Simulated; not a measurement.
# In8Se2Er2, r2SCAN: a self-consistent calculation at fixed positions

Program: an electronic-structure code (development build), plane waves with its own PAW datasets. The cell is a known structure type with other elements put in, at an estimated volume. It was generated, and needn't be a real material.

## Input

Lengths are in Å, energies in eV and positions fractional. Keys for the starting density, mixing and convergence are left out.

```yaml
crystal:
  lattice:
    - [4.547209, 0.0, 0.0]
    - [2.273604, -8.465276, 0.0]
    - [0.0, 0.0, -7.688824]
  atoms:
    - { symbol: In, position: [0.5, 0.0, 0.0] }
    - { symbol: In, position: [0.5, 0.0, 0.5] }
    - { symbol: Se, position: [0.77375, 0.4525, 0.75] }
    - { symbol: Se, position: [0.22625, 0.5475, 0.25] }
    - { symbol: In, position: [0.31762, 0.36476, 0.95174] }
    - { symbol: In, position: [0.68238, 0.63524, 0.45174] }
    - { symbol: In, position: [0.68238, 0.63524, 0.04826] }
    - { symbol: In, position: [0.31762, 0.36476, 0.54826] }
    - { symbol: Er, position: [0.12919, 0.74162, 0.75] }
    - { symbol: Er, position: [0.87081, 0.25838, 0.25] }
    - { symbol: In, position: [0.93584, 0.12832, 0.75] }
    - { symbol: In, position: [0.06416, 0.87168, 0.25] }
kpoints:
  mp_grid: { grid: [4, 2, 3], shift: [0.0, 0.5, 0.5] }
magnetization:
  spin_polarized: false
scf:
  occupations: { method: cold, width: 0.0497 }
hamiltonian:
  pseudopotentials: { kind: paw }
  xc: r2scan
basis:
  ecutwfc: 500
```

## Result

- Free energy: -80044.6667 eV per cell, -6670.3889 eV per atom (its zero depends on the PAW datasets)
- Energy extrapolated to zero smearing: -80044.6630 eV per cell
- Valence electrons: 180
- k-points at the start of the run: 12 (the crystal's symmetry wasn't imposed)
- Spin: not polarised

Electrons near each atom are the smooth valence density's integral over a sphere (radii in Å: In 1.40, Se 1.40, Er 1.40). The spheres may overlap, only waves up to 11 Å⁻¹ are summed, and the values aren't ionic charges.

| Atom | Electrons |
|---|---|
| In 1 | 11.42 |
| In 2 | 11.42 |
| Se 3 | 15.15 |
| Se 4 | 15.15 |
| In 5 | 11.53 |
| In 6 | 11.53 |
| In 7 | 11.53 |
| In 8 | 11.53 |
| Er 9 | 19.93 |
| Er 10 | 19.93 |
| In 11 | 11.45 |
| In 12 | 11.45 |

Long-wave Fourier components of the smooth valence density, as its integral over the cell times exp(-iG·r), in electrons:

| h k l | d, Å | Re | Im |
|---|---|---|---|
| 0 1 0 | 8.465 | -22.0 | 0.00 |
| 0 1 1 | 5.692 | -4.27 | 0.00 |
| 0 1 -1 | 5.692 | 4.27 | 0.00 |
| 1 0 0 | 4.392 | 10.2 | 0.00 |
| 1 1 0 | 4.392 | 10.2 | 0.00 |
| 0 2 0 | 4.233 | 0.52 | 0.00 |
| 0 0 2 | 3.844 | -28.1 | -0.01 |
| 1 0 1 | 3.813 | 2.25 | 0.00 |
| 1 0 -1 | 3.813 | -2.25 | 0.00 |
| 1 1 1 | 3.813 | -2.25 | 0.00 |
| 1 1 -1 | 3.813 | 2.25 | 0.00 |
| 0 2 1 | 3.708 | -3.03 | 0.00 |
| 0 2 -1 | 3.708 | 3.03 | 0.00 |
| 1 -1 0 | 3.541 | -12.8 | 0.00 |

This state isn't known to be the ground state.
